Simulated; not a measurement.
# Se4, revPBE0: a self-consistent calculation at fixed positions

Program: an electronic-structure code (development build), plane waves with its own PAW datasets. The cell is a known structure type with other elements put in, at an estimated volume. It was generated, and needn't be a real material.

## Input

Lengths are in Å, energies in eV and positions fractional. Keys for the starting density, mixing and convergence are left out.

```yaml
crystal:
  lattice:
    - [-3.034487, 0.0, 1.999334]
    - [0.0, -8.175445, 0.0]
    - [3.034487, 0.0, 1.999334]
  atoms:
    - { symbol: Se, position: [0.1493, 0.8844, 0.1493] }
    - { symbol: Se, position: [0.6493, 0.6156, 0.6493] }
    - { symbol: Se, position: [0.8507, 0.1156, 0.8507] }
    - { symbol: Se, position: [0.3507, 0.3844, 0.3507] }
kpoints:
  mp_grid: { grid: [3, 1, 3], shift: [0, 0, 0] }
magnetization:
  spin_polarized: false
scf:
  occupations: { method: fermi_dirac }
hamiltonian:
  pseudopotentials: { kind: paw }
  xc: revpbe0
basis:
  ecutwfc: 420
```

## Result

The hybrid ran on the mesh above. Its free energy and density were then corrected to a 5×3×5 mesh, by adding the change that a revPBE run showed between the two meshes.

- Free energy: -21891.9296 eV per cell, -5472.9824 eV per atom (its zero depends on the PAW datasets)
- Valence electrons: 64
- k-points at the start of the run: 4
- Spin: not polarised

Electrons near each atom are the smooth valence density's integral over a sphere (radii in Å: Se 1.40). The spheres may overlap, only waves up to 11 Å⁻¹ are summed, and the values aren't ionic charges.

| Atom | Electrons |
|---|---|
| Se 1 | 14.87 |
| Se 2 | 14.87 |
| Se 3 | 14.87 |
| Se 4 | 14.87 |

Long-wave Fourier components of the smooth valence density, as its integral over the cell times exp(-iG·r), in electrons:

| h k l | d, Å | Re | Im |
|---|---|---|---|
| 0 2 0 | 4.088 | 6.01 | 0.00 |
| 0 1 1 | 3.091 | 19.5 | 0.00 |
| 0 1 -1 | 3.091 | 19.5 | 0.00 |
| 1 1 0 | 3.091 | 19.5 | 0.00 |
| 1 -1 0 | 3.091 | 19.5 | 0.00 |
| 1 0 -1 | 3.034 | 43.3 | 0.00 |
| 0 2 1 | 2.586 | 31.1 | 0.00 |
| 0 2 -1 | 2.586 | -31.1 | 0.00 |
| 1 2 0 | 2.586 | 31.1 | 0.00 |
| 1 -2 0 | 2.586 | -31.1 | 0.00 |
| 1 2 -1 | 2.437 | 4.49 | 0.00 |
| 1 -2 -1 | 2.437 | 4.49 | 0.00 |
| 0 3 1 | 2.111 | -11.1 | 0.00 |
| 0 3 -1 | 2.111 | -11.1 | 0.00 |

This state isn't known to be the ground state.
